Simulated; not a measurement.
# YNi5, PBE: a self-consistent calculation at fixed positions

Program: an electronic-structure code (development build), plane waves with its own PAW datasets. The cell is a known structure type with other elements put in, then strained and with its atoms displaced. It was generated, and needn't be a real material.

## Input

Lengths are in Å, energies in eV and positions fractional. Keys for the starting density, mixing and convergence are left out.

```yaml
crystal:
  lattice:
    - [2.477501, 4.299334, 0.004196]
    - [-2.450013, 4.283463, 0.017352]
    - [-0.010563, 0.009988, 4.042213]
  atoms:
    - { symbol: "Y", position: [0.980938, 0.023687, 0.009907] }
    - { symbol: Ni, position: [0.483797, 0.511274, 0.5073] }
    - { symbol: Ni, position: [0.509925, 0.008417, 0.495111] }
    - { symbol: Ni, position: [0.003535, 0.493521, 0.511039] }
    - { symbol: Ni, position: [0.337178, 0.327946, 0.967161] }
    - { symbol: Ni, position: [0.665442, 0.653704, 0.999307] }
kpoints:
  mp_grid: { grid: [4, 4, 5], shift: [0.5, 0.0, 0.5] }
magnetization:
  spin_polarized: false
scf:
  occupations: { method: fermi_dirac }
  lower_state_search: "off"
hamiltonian:
  pseudopotentials: { kind: paw }
  xc: pbe
basis:
  ecutwfc: 420
```

## Result

- Free energy: -33049.0370 eV per cell, -5508.1728 eV per atom (its zero depends on the PAW datasets)
- Energy extrapolated to zero smearing: -33048.9058 eV per cell
- Valence electrons: 101
- k-points at the start of the run: 40
- Spin: not polarised

Electrons near each atom are the smooth valence density's integral over a sphere (radii in Å: Y 1.40, Ni 1.38). The spheres may overlap, only waves up to 11 Å⁻¹ are summed, and the values aren't ionic charges.

| Atom | Electrons |
|---|---|
| Y 1 | 8.89 |
| Ni 2 | 17.84 |
| Ni 3 | 17.83 |
| Ni 4 | 17.83 |
| Ni 5 | 17.85 |
| Ni 6 | 17.80 |

Long-wave Fourier components of the smooth valence density, as its integral over the cell times exp(-iG·r), in electrons:

| h k l | d, Å | Re | Im |
|---|---|---|---|
| 1 1 0 | 4.291 | -22.6 | 1.05 |
| 1 0 0 | 4.285 | -24.2 | 0.06 |
| 0 1 0 | 4.261 | -24.5 | -2.38 |
| 0 0 1 | 4.042 | -8.51 | 4.06 |
| 1 1 1 | 2.950 | 3.81 | -4.41 |
| 1 0 -1 | 2.943 | 2.30 | 2.87 |
| 0 1 1 | 2.943 | 6.90 | -4.63 |
| 1 0 1 | 2.937 | 7.23 | 0.75 |
| 1 1 -1 | 2.935 | 8.37 | -1.08 |
| 0 1 -1 | 2.922 | 2.22 | 2.60 |
| 2 1 0 | 2.481 | 16.1 | -2.36 |
| 1 2 0 | 2.467 | 16.1 | 5.15 |
| 1 -1 0 | 2.464 | 15.8 | 2.41 |
| 2 2 0 | 2.146 | 23.5 | -2.85 |

This state isn't known to be the ground state.
